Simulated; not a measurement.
# Lu2Ni2Ge2H2, PBE: a self-consistent calculation at fixed positions

Program: an electronic-structure code (development build), plane waves with its own PAW datasets. The cell is a known structure type with other elements put in, at an estimated volume. It was generated, and needn't be a real material.

## Input

Lengths are in Å, energies in eV and positions fractional. Keys for the starting density, mixing and convergence are left out.

```yaml
crystal:
  lattice:
    - [3.91542, 0.0, 0.0]
    - [0.0, 3.91542, 0.0]
    - [0.0, 0.0, 7.596531]
  atoms:
    - { symbol: Lu, position: [0.25, 0.25, 0.15473] }
    - { symbol: Lu, position: [0.75, 0.75, 0.84527] }
    - { symbol: Ni, position: [0.75, 0.25, 0.5] }
    - { symbol: Ni, position: [0.25, 0.75, 0.5] }
    - { symbol: Ge, position: [0.25, 0.25, 0.65441] }
    - { symbol: Ge, position: [0.75, 0.75, 0.34559] }
    - { symbol: H, position: [0.75, 0.25, 0.0] }
    - { symbol: H, position: [0.25, 0.75, 0.0] }
kpoints:
  mp_grid: { grid: [5, 5, 3], shift: [0.0, 0.0, 0.5] }
magnetization:
  spin_polarized: false
scf:
  occupations: { method: fermi_dirac }
  lower_state_search: "off"
hamiltonian:
  pseudopotentials: { kind: paw }
  xc: pbe
basis:
  ecutwfc: 420
```

## Result

- Free energy: -49770.5985 eV per cell, -6221.3248 eV per atom (its zero depends on the PAW datasets)
- Energy extrapolated to zero smearing: -49770.5291 eV per cell
- Valence electrons: 116
- k-points at the start of the run: 12
- Spin: not polarised

Electrons near each atom are the smooth valence density's integral over a sphere (radii in Å: Lu 1.40, Ni 1.38, Ge 1.40, H 0.66). The spheres may overlap, only waves up to 11 Å⁻¹ are summed, and the values aren't ionic charges.

| Atom | Electrons |
|---|---|
| Lu 1 | 22.84 |
| Lu 2 | 22.84 |
| Ni 3 | 18.02 |
| Ni 4 | 18.02 |
| Ge 5 | 13.40 |
| Ge 6 | 13.40 |
| H 7 | 0.66 |
| H 8 | 0.66 |

Long-wave Fourier components of the smooth valence density, as its integral over the cell times exp(-iG·r), in electrons:

| h k l | d, Å | Re | Im |
|---|---|---|---|
| 0 0 1 | 7.596 | -21.1 | 0.00 |
| 0 0 2 | 3.798 | 9.54 | 0.00 |
| 0 1 1 | 3.480 | -13.3 | 0.00 |
| 0 1 -1 | 3.480 | 13.3 | 0.00 |
| 1 0 1 | 3.480 | -13.3 | 0.00 |
| 1 0 -1 | 3.480 | 13.3 | 0.00 |
| 1 1 0 | 2.769 | -23.5 | 0.00 |
| 1 -1 0 | 2.769 | 23.5 | 0.00 |
| 0 1 2 | 2.726 | -47.1 | 0.00 |
| 0 1 -2 | 2.726 | 47.1 | 0.00 |
| 1 0 2 | 2.726 | -47.1 | 0.00 |
| 1 0 -2 | 2.726 | 47.1 | 0.00 |
| 1 1 1 | 2.601 | -31.6 | 0.00 |
| 1 1 -1 | 2.601 | -31.6 | 0.00 |

This state isn't known to be the ground state.
